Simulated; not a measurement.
# K2SeCl6, a composed functional: a self-consistent calculation at fixed positions

Program: an electronic-structure code (development build), plane waves with its own PAW datasets. The cell is a known structure type with other elements put in, at an estimated volume. It was generated, and needn't be a real material.

## Input

Lengths are in Å, energies in eV and positions fractional. Keys for the starting density, mixing and convergence are left out.

```yaml
crystal:
  lattice:
    - [0.0, 4.999144, 4.999144]
    - [4.999144, 0.0, 4.999144]
    - [4.999144, 4.999144, 0.0]
  atoms:
    - { symbol: K, position: [0.25, 0.25, 0.25] }
    - { symbol: K, position: [0.75, 0.75, 0.75] }
    - { symbol: Se, position: [0.0, 0.0, 0.0] }
    - { symbol: Cl, position: [0.755, 0.245, 0.245] }
    - { symbol: Cl, position: [0.245, 0.755, 0.245] }
    - { symbol: Cl, position: [0.245, 0.755, 0.755] }
    - { symbol: Cl, position: [0.755, 0.245, 0.755] }
    - { symbol: Cl, position: [0.245, 0.245, 0.755] }
    - { symbol: Cl, position: [0.755, 0.755, 0.245] }
kpoints:
  mp_grid: { grid: [3, 3, 3], shift: [0.0, 0.0, 0.0] }
magnetization:
  spin_polarized: false
scf:
  occupations: { method: gaussian, width: 0.046 }
  lower_state_search: "off"
hamiltonian:
  pseudopotentials: { kind: paw }
  xc: { exchange: r2scan, correlation: pbe }
basis:
  ecutwfc: 500
```

## Result

- Free energy: -15075.7862 eV per cell, -1675.0874 eV per atom (its zero depends on the PAW datasets)
- Energy extrapolated to zero smearing: -15075.7862 eV per cell
- Valence electrons: 76
- k-points at the start of the run: 4
- Spin: not polarised

Electrons near each atom are the smooth valence density's integral over a sphere (radii in Å: K 1.40, Se 1.40, Cl 1.28). The spheres may overlap, only waves up to 11 Å⁻¹ are summed, and the values aren't ionic charges.

| Atom | Electrons |
|---|---|
| K 1 | 7.80 |
| K 2 | 7.80 |
| Se 3 | 14.70 |
| Cl 4 | 6.19 |
| Cl 5 | 6.19 |
| Cl 6 | 6.19 |
| Cl 7 | 6.19 |
| Cl 8 | 6.19 |
| Cl 9 | 6.19 |

Long-wave Fourier components of the smooth valence density, as its integral over the cell times exp(-iG·r), in electrons:

| h k l | d, Å | Re | Im |
|---|---|---|---|
| 0 1 0 | 5.772 | 15.0 | 0.00 |
| 1 0 0 | 5.772 | 15.0 | 0.00 |
| 1 1 1 | 5.772 | 15.0 | 0.00 |
| 0 0 1 | 5.772 | 15.0 | 0.00 |
| 0 1 1 | 4.999 | 10.5 | 0.00 |
| 1 0 1 | 4.999 | 10.5 | 0.00 |
| 1 1 0 | 4.999 | 10.5 | 0.00 |
| 1 2 1 | 3.535 | 14.4 | 0.00 |
| 2 1 1 | 3.535 | 14.4 | 0.00 |
| 0 1 -1 | 3.535 | 14.4 | 0.00 |
| 1 0 -1 | 3.535 | 14.4 | 0.00 |
| 1 1 2 | 3.535 | 14.4 | 0.00 |
| 1 -1 0 | 3.535 | 14.4 | 0.00 |
| 0 1 2 | 3.015 | 10.4 | 0.00 |

This state isn't known to be the ground state.
